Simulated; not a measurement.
# Ga2Pt2Mn2, a composed functional: a self-consistent calculation at fixed positions

Program: an electronic-structure code (development build), plane waves with its own PAW datasets. The cell is strained, with displaced atoms. It was generated, and needn't be a real material.

## Input

Lengths are in Å, energies in eV and positions fractional. Keys for the starting density, mixing and convergence are left out.

```yaml
crystal:
  lattice:
    - [4.23843, -0.067181, -0.007523]
    - [-2.177396, 3.803443, 0.033644]
    - [-0.009692, 0.044455, 5.610964]
  atoms:
    - { symbol: Ga, position: [0.308676, 0.647566, 0.732844] }
    - { symbol: Ga, position: [0.683157, 0.380757, 0.230462] }
    - { symbol: Pt, position: [0.357564, 0.687224, 0.242973] }
    - { symbol: Pt, position: [0.700883, 0.336702, 0.743482] }
    - { symbol: Mn, position: [0.978005, 0.974755, 0.002536], spin: 4.5 }
    - { symbol: Mn, position: [0.966425, 0.969472, 0.467552], spin: 4.5 }
kpoints:
  mp_grid: { grid: [3, 3, 2], shift: [0, 0, 0] }
magnetization:
  spin_polarized: true
scf:
  occupations: { method: fermi_dirac }
hamiltonian:
  pseudopotentials: { kind: paw }
  xc:
    exchange: pbe
    correlation: pbe
    exx: { coeff: 0.339, omega: 0.297 }
basis:
  ecutwfc: 420
```

## Result

The hybrid ran on the mesh above. Its free energy and density were then corrected to a 5×5×3 mesh, by adding the change that a PBE run showed between the two meshes.

- Free energy: -40419.2397 eV per cell, -6736.5399 eV per atom (its zero depends on the PAW datasets)
- Valence electrons: 92
- k-points at the start of the run: 10
- Spin: collinear
- Total spin moment of the cell: about 8.4 μB

Electrons near each atom are the smooth valence density's integral over a sphere (radii in Å: Ga 1.40, Pt 1.40, Mn 1.40). The spheres may overlap, only waves up to 11 Å⁻¹ are summed, and the values aren't ionic charges. The spin moments are the program's own, from other spheres that don't overlap.

| Atom | Electrons | Spin moment, μB |
|---|---|---|
| Ga 1 | 12.51 | -0.03 |
| Ga 2 | 12.51 | -0.07 |
| Pt 3 | 17.34 | 0.16 |
| Pt 4 | 17.32 | 0.10 |
| Mn 5 | 14.21 | 4.23 |
| Mn 6 | 14.22 | 4.23 |

Long-wave Fourier components of the smooth valence density, as the integral over the cell of the density times exp(-iG·r), in electrons:

| h k l | d, Å | Re | Im |
|---|---|---|---|
| 0 0 1 | 5.610 | 0.49 | -2.91 |
| 0 1 0 | 3.768 | -2.34 | 6.17 |
| 1 -1 0 | 3.744 | -0.15 | 0.61 |
| 1 0 0 | 3.645 | 3.09 | 6.06 |
| 0 1 1 | 3.151 | 7.10 | -3.67 |
| 1 -1 -1 | 3.129 | -1.50 | 4.75 |
| 0 1 -1 | 3.106 | -6.75 | 1.59 |
| 1 -1 1 | 3.099 | 2.32 | -7.82 |
| 1 0 1 | 3.063 | -1.89 | 2.24 |
| 1 0 -1 | 3.050 | 2.00 | -1.36 |
| 0 0 2 | 2.805 | -18.4 | -2.12 |
| 0 1 2 | 2.267 | 32.4 | 7.32 |
| 1 -1 -2 | 2.256 | 31.5 | -5.56 |
| 1 -1 2 | 2.233 | 30.5 | 4.93 |

This state isn't known to be the ground state. The atoms' spin moments are those before the correction to the finer mesh.
